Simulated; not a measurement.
# I2Ba2H2, r2SCAN: a self-consistent calculation at fixed positions

Program: an electronic-structure code (development build), plane waves with its own PAW datasets. The cell is a known structure type with other elements put in, at an estimated volume, with no exact symmetry. It was generated, and needn't be a real material.

## Input

Lengths are in Å, energies in eV and positions fractional. Keys for the starting density, mixing and convergence are left out.

```yaml
crystal:
  lattice:
    - [4.79736324, -0.03905707, -0.01247399]
    - [-0.03905707, 4.83025905, -0.00694671]
    - [-0.02050509, -0.01141969, 7.83089559]
  atoms:
    - { symbol: I, position: [0.200676, 0.236233, 0.661915] }
    - { symbol: I, position: [0.713472, 0.797607, 0.342136] }
    - { symbol: Ba, position: [0.22247, 0.281784, 0.194453] }
    - { symbol: Ba, position: [0.679264, 0.760811, 0.82817] }
    - { symbol: H, position: [0.789588, 0.286636, 0.949621] }
    - { symbol: H, position: [0.213713, 0.725382, 0.970007] }
kpoints:
  mp_grid: { grid: [4, 4, 3], shift: [0.5, 0.0, 0.0] }
magnetization:
  spin_polarized: false
scf:
  occupations: { method: fermi_dirac }
  lower_state_search: "off"
hamiltonian:
  pseudopotentials: { kind: paw }
  xc: r2scan
basis:
  ecutwfc: 500
```

## Result

- Free energy: -27024.9776 eV per cell, -4504.1629 eV per atom (its zero depends on the PAW datasets)
- Energy extrapolated to zero smearing: -27024.9776 eV per cell
- Valence electrons: 56
- k-points at the start of the run: 24
- Spin: not polarised

Electrons near each atom are the smooth valence density's integral over a sphere (radii in Å: I 1.40, Ba 1.40, H 0.66). The spheres may overlap, only waves up to 11 Å⁻¹ are summed, and the values aren't ionic charges.

| Atom | Electrons |
|---|---|
| I 1 | 15.15 |
| I 2 | 15.15 |
| Ba 3 | 7.29 |
| Ba 4 | 7.33 |
| H 5 | 0.63 |
| H 6 | 0.64 |

Long-wave Fourier components of the smooth valence density, as its integral over the cell times exp(-iG·r), in electrons:

| h k l | d, Å | Re | Im |
|---|---|---|---|
| 0 0 1 | 7.831 | -8.08 | 0.35 |
| 0 1 0 | 4.830 | 4.02 | -0.43 |
| 1 0 0 | 4.797 | -0.04 | -0.22 |
| 0 1 -1 | 4.116 | -14.7 | 1.81 |
| 0 1 1 | 4.105 | 8.28 | -0.16 |
| 1 0 -1 | 4.100 | -12.1 | -2.85 |
| 1 0 1 | 4.081 | 10.6 | 3.03 |
| 0 0 2 | 3.915 | -15.4 | 2.12 |
| 1 -1 0 | 3.431 | 26.5 | 11.7 |
| 1 1 0 | 3.376 | -27.7 | -5.00 |
| 1 -1 -1 | 3.145 | -11.5 | -3.17 |
| 1 -1 1 | 3.141 | -7.23 | -2.54 |
| 1 1 -1 | 3.107 | 4.13 | -0.25 |
| 1 1 1 | 3.094 | 14.8 | 2.39 |

This state isn't known to be the ground state.
